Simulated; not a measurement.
# O6Zr2Ca2, PBE: a self-consistent calculation at fixed positions

Program: an electronic-structure code (development build), plane waves with its own PAW datasets. The cell is disordered. It was generated, and needn't be a real material.

## Input

Lengths are in Å, energies in eV and positions fractional. Keys for the starting density, mixing and convergence are left out.

```yaml
crystal:
  lattice:
    - [4.87992, 0.112339, -0.433108]
    - [-0.078968, 5.519282, 1.0684]
    - [0.525807, -0.435174, 5.379254]
  atoms:
    - { symbol: O, position: [0.433676, 0.387972, 0.568339] }
    - { symbol: O, position: [0.695837, 0.519958, 0.843025] }
    - { symbol: O, position: [0.068446, 0.487994, 0.729209] }
    - { symbol: O, position: [0.707571, 0.405044, 0.218086] }
    - { symbol: O, position: [0.861007, 0.521608, 0.468556] }
    - { symbol: O, position: [0.53981, 0.724535, 0.034818] }
    - { symbol: Zr, position: [0.323743, 0.832132, 0.558806] }
    - { symbol: Zr, position: [0.315733, 0.22528, 0.035317] }
    - { symbol: Ca, position: [0.03606, 0.719116, 0.078012] }
    - { symbol: Ca, position: [0.817583, 0.127425, 0.698596] }
kpoints:
  mp_grid: { grid: [4, 3, 4], shift: [0.0, 0.5, 0.0] }
magnetization:
  spin_polarized: false
scf:
  occupations: { method: fermi_dirac }
  lower_state_search: "off"
hamiltonian:
  pseudopotentials: { kind: paw }
  xc: pbe
basis:
  ecutwfc: 420
```

## Result

- Free energy: -15391.6653 eV per cell, -1539.1665 eV per atom (its zero depends on the PAW datasets)
- Energy extrapolated to zero smearing: -15391.5423 eV per cell
- Valence electrons: 80
- k-points at the start of the run: 26
- Spin: not polarised

Electrons near each atom are the smooth valence density's integral over a sphere (radii in Å: O 0.95, Zr 1.40, Ca 1.40). The spheres may overlap, only waves up to 11 Å⁻¹ are summed, and the values aren't ionic charges.

| Atom | Electrons |
|---|---|
| O 1 | 5.40 |
| O 2 | 5.42 |
| O 3 | 5.53 |
| O 4 | 5.42 |
| O 5 | 5.44 |
| O 6 | 5.42 |
| Zr 7 | 9.78 |
| Zr 8 | 9.76 |
| Ca 9 | 8.70 |
| Ca 10 | 8.62 |

Long-wave Fourier components of the smooth valence density, as the integral over the cell of the density times exp(-iG·r), in electrons:

| h k l | d, Å | Re | Im |
|---|---|---|---|
| 0 1 0 | 5.589 | -15.8 | 0.84 |
| 0 0 1 | 5.390 | 3.33 | 9.69 |
| 1 0 0 | 4.900 | -1.79 | 0.47 |
| 0 1 1 | 4.109 | 3.25 | 1.86 |
| 1 -1 0 | 3.701 | -5.71 | -12.1 |
| 0 1 -1 | 3.685 | -3.54 | 0.89 |
| 1 1 0 | 3.668 | 1.86 | -5.55 |
| 1 0 1 | 3.640 | -1.09 | 1.29 |
| 1 0 -1 | 3.611 | 0.27 | -2.35 |
| 1 -1 -1 | 3.149 | 21.2 | -0.70 |
| 1 1 1 | 3.147 | -8.77 | 4.88 |
| 1 -1 1 | 2.962 | -0.08 | -6.47 |
| 1 1 -1 | 2.929 | -6.17 | -0.24 |
| 0 2 0 | 2.795 | -2.55 | 0.99 |

This state isn't known to be the ground state.
